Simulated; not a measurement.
# Te4Br4H6, PBE: a self-consistent calculation at fixed positions

Program: an electronic-structure code (development build), plane waves with its own PAW datasets. The cell is a known structure type with other elements put in, then strained and with its atoms displaced. It was generated, and needn't be a real material.

## Input

Lengths are in Å, energies in eV and positions fractional. Keys for the starting density, mixing and convergence are left out.

```yaml
crystal:
  lattice:
    - [-4.288242, 4.392614, 4.31068]
    - [4.265577, -4.315109, 4.210509]
    - [4.329692, 4.35656, -4.233174]
  atoms:
    - { symbol: Te, position: [0.54667, 0.54531, 0.540285] }
    - { symbol: Te, position: [0.481968, 0.995268, 0.950139] }
    - { symbol: Te, position: [0.951702, 0.489689, 0.014495] }
    - { symbol: Te, position: [0.996954, 0.968221, 0.501341] }
    - { symbol: Br, position: [0.018349, 0.011256, 0.025762] }
    - { symbol: Br, position: [0.474697, 0.991905, 0.441086] }
    - { symbol: Br, position: [0.438244, 0.482276, 0.9759] }
    - { symbol: Br, position: [0.972951, 0.462077, 0.508127] }
    - { symbol: H, position: [0.255984, 0.558893, 0.313603] }
    - { symbol: H, position: [0.753949, 0.931154, 0.20358] }
    - { symbol: H, position: [0.328754, 0.267376, 0.538544] }
    - { symbol: H, position: [0.224387, 0.790886, 0.994377] }
    - { symbol: H, position: [0.534895, 0.278159, 0.231477] }
    - { symbol: H, position: [0.916168, 0.19389, 0.728176] }
kpoints:
  mp_grid: { grid: [3, 3, 3], shift: [0.0, 0.5, 0.5] }
magnetization:
  spin_polarized: false
scf:
  occupations: { method: fermi_dirac }
  lower_state_search: "off"
hamiltonian:
  pseudopotentials: { kind: paw }
  xc: pbe
basis:
  ecutwfc: 420
```

## Result

- Free energy: -39138.6029 eV per cell, -2795.6145 eV per atom (its zero depends on the PAW datasets)
- Energy extrapolated to zero smearing: -39138.3583 eV per cell
- Valence electrons: 98
- k-points at the start of the run: 14
- Spin: not polarised

Electrons near each atom are the smooth valence density's integral over a sphere (radii in Å: Te 1.40, Br 1.40, H 0.66). The spheres may overlap, only waves up to 11 Å⁻¹ are summed, and the values aren't ionic charges.

| Atom | Electrons |
|---|---|
| Te 1 | 13.75 |
| Te 2 | 13.75 |
| Te 3 | 13.72 |
| Te 4 | 13.73 |
| Br 5 | 5.88 |
| Br 6 | 5.89 |
| Br 7 | 5.87 |
| Br 8 | 5.88 |
| H 9 | 0.46 |
| H 10 | 0.46 |
| H 11 | 0.48 |
| H 12 | 0.46 |
| H 13 | 0.47 |
| H 14 | 0.46 |

Long-wave Fourier components of the smooth valence density, as its integral over the cell times exp(-iG·r), in electrons:

| h k l | d, Å | Re | Im |
|---|---|---|---|
| 0 0 1 | 6.161 | -0.11 | 3.22 |
| 1 0 0 | 6.159 | 0.03 | 2.95 |
| 1 -1 0 | 6.101 | -0.04 | -4.89 |
| 1 0 -1 | 6.067 | -0.26 | 2.40 |
| 0 1 -1 | 6.049 | -0.03 | -3.74 |
| 0 1 0 | 6.035 | 0.71 | 2.89 |
| 1 -1 1 | 4.374 | -29.9 | 1.14 |
| 1 -1 -1 | 4.297 | -28.9 | -2.40 |
| 1 1 -1 | 4.260 | -28.7 | -0.02 |
| 1 0 1 | 3.575 | -0.64 | -7.69 |
| 2 -1 0 | 3.558 | 1.19 | -2.30 |
| 0 1 -2 | 3.538 | -1.53 | -8.78 |
| 0 1 1 | 3.529 | -0.43 | -4.53 |
| 1 0 -2 | 3.521 | -0.10 | 9.71 |

This state isn't known to be the ground state.
